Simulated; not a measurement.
# Ce4Se8Cu4, PBE: a self-consistent calculation at fixed positions

Program: an electronic-structure code (development build), plane waves with its own PAW datasets. The cell is a known structure type with other elements put in, then strained and with its atoms displaced. It was generated, and needn't be a real material.

## Input

Lengths are in Å, energies in eV and positions fractional. Keys for the starting density, mixing and convergence are left out.

```yaml
crystal:
  lattice:
    - [6.378236, -0.07901, 0.055358]
    - [-0.087172, 7.710225, -0.032276]
    - [-0.953045, -0.01776, 7.260763]
  atoms:
    - { symbol: Ce, position: [0.792702, 0.046172, 0.194022] }
    - { symbol: Ce, position: [0.200478, 0.558178, 0.278802] }
    - { symbol: Ce, position: [0.187708, 0.938022, 0.795546] }
    - { symbol: Ce, position: [0.78861, 0.453186, 0.696654] }
    - { symbol: Se, position: [0.409803, 0.617164, 0.709232] }
    - { symbol: Se, position: [0.599022, 0.11374, 0.776084] }
    - { symbol: Se, position: [0.565152, 0.39284, 0.26866] }
    - { symbol: Se, position: [0.422975, 0.888361, 0.244357] }
    - { symbol: Cu, position: [0.399894, 0.153347, 0.448271] }
    - { symbol: Cu, position: [0.601258, 0.65775, 0.064938] }
    - { symbol: Cu, position: [0.569771, 0.851735, 0.565564] }
    - { symbol: Cu, position: [0.408789, 0.348061, 0.95314] }
    - { symbol: Se, position: [0.079726, 0.238181, 0.50149] }
    - { symbol: Se, position: [0.894509, 0.736079, 0.981017] }
    - { symbol: Se, position: [0.918518, 0.754187, 0.519345] }
    - { symbol: Se, position: [0.070895, 0.281258, 0.019411] }
kpoints:
  mp_grid: { grid: [3, 3, 3], shift: [0.5, 0.5, 0.5] }
magnetization:
  spin_polarized: false
scf:
  occupations: { method: fermi_dirac }
  lower_state_search: "off"
hamiltonian:
  pseudopotentials: { kind: paw }
  xc: pbe
basis:
  ecutwfc: 420
```

## Result

- Free energy: -96573.2412 eV per cell, -6035.8276 eV per atom (its zero depends on the PAW datasets)
- Energy extrapolated to zero smearing: -96572.6720 eV per cell
- Valence electrons: 252
- k-points at the start of the run: 14
- Spin: not polarised

Electrons near each atom are the smooth valence density's integral over a sphere (radii in Å: Ce 1.40, Se 1.40, Cu 1.40). The spheres may overlap, only waves up to 11 Å⁻¹ are summed, and the values aren't ionic charges.

| Atom | Electrons |
|---|---|
| Ce 1 | 9.34 |
| Ce 2 | 9.38 |
| Ce 3 | 9.30 |
| Ce 4 | 9.34 |
| Se 5 | 15.15 |
| Se 6 | 15.14 |
| Se 7 | 15.21 |
| Se 8 | 15.23 |
| Cu 9 | 18.65 |
| Cu 10 | 18.77 |
| Cu 11 | 18.67 |
| Cu 12 | 18.57 |
| Se 13 | 15.21 |
| Se 14 | 15.37 |
| Se 15 | 15.20 |
| Se 16 | 15.20 |

Long-wave Fourier components of the smooth valence density, as its integral over the cell times exp(-iG·r), in electrons:

| h k l | d, Å | Re | Im |
|---|---|---|---|
| 0 1 0 | 7.708 | -2.14 | 2.48 |
| 0 0 1 | 7.269 | -1.32 | 0.69 |
| 1 0 0 | 6.330 | -48.6 | 1.06 |
| 0 1 -1 | 5.310 | -22.3 | -4.09 |
| 0 1 1 | 5.267 | -32.1 | 1.26 |
| 1 0 -1 | 5.090 | 6.87 | 3.84 |
| 1 -1 0 | 4.952 | 27.9 | 2.98 |
| 1 1 0 | 4.834 | -31.8 | -0.78 |
| 1 0 1 | 4.510 | -1.36 | 10.8 |
| 1 -1 -1 | 4.275 | 23.9 | 5.12 |
| 1 1 -1 | 4.220 | 24.7 | 3.79 |
| 1 -1 1 | 3.931 | 25.6 | -1.99 |
| 1 1 1 | 3.855 | 13.0 | 7.25 |
| 0 2 0 | 3.854 | -42.9 | 2.14 |

This state isn't known to be the ground state.
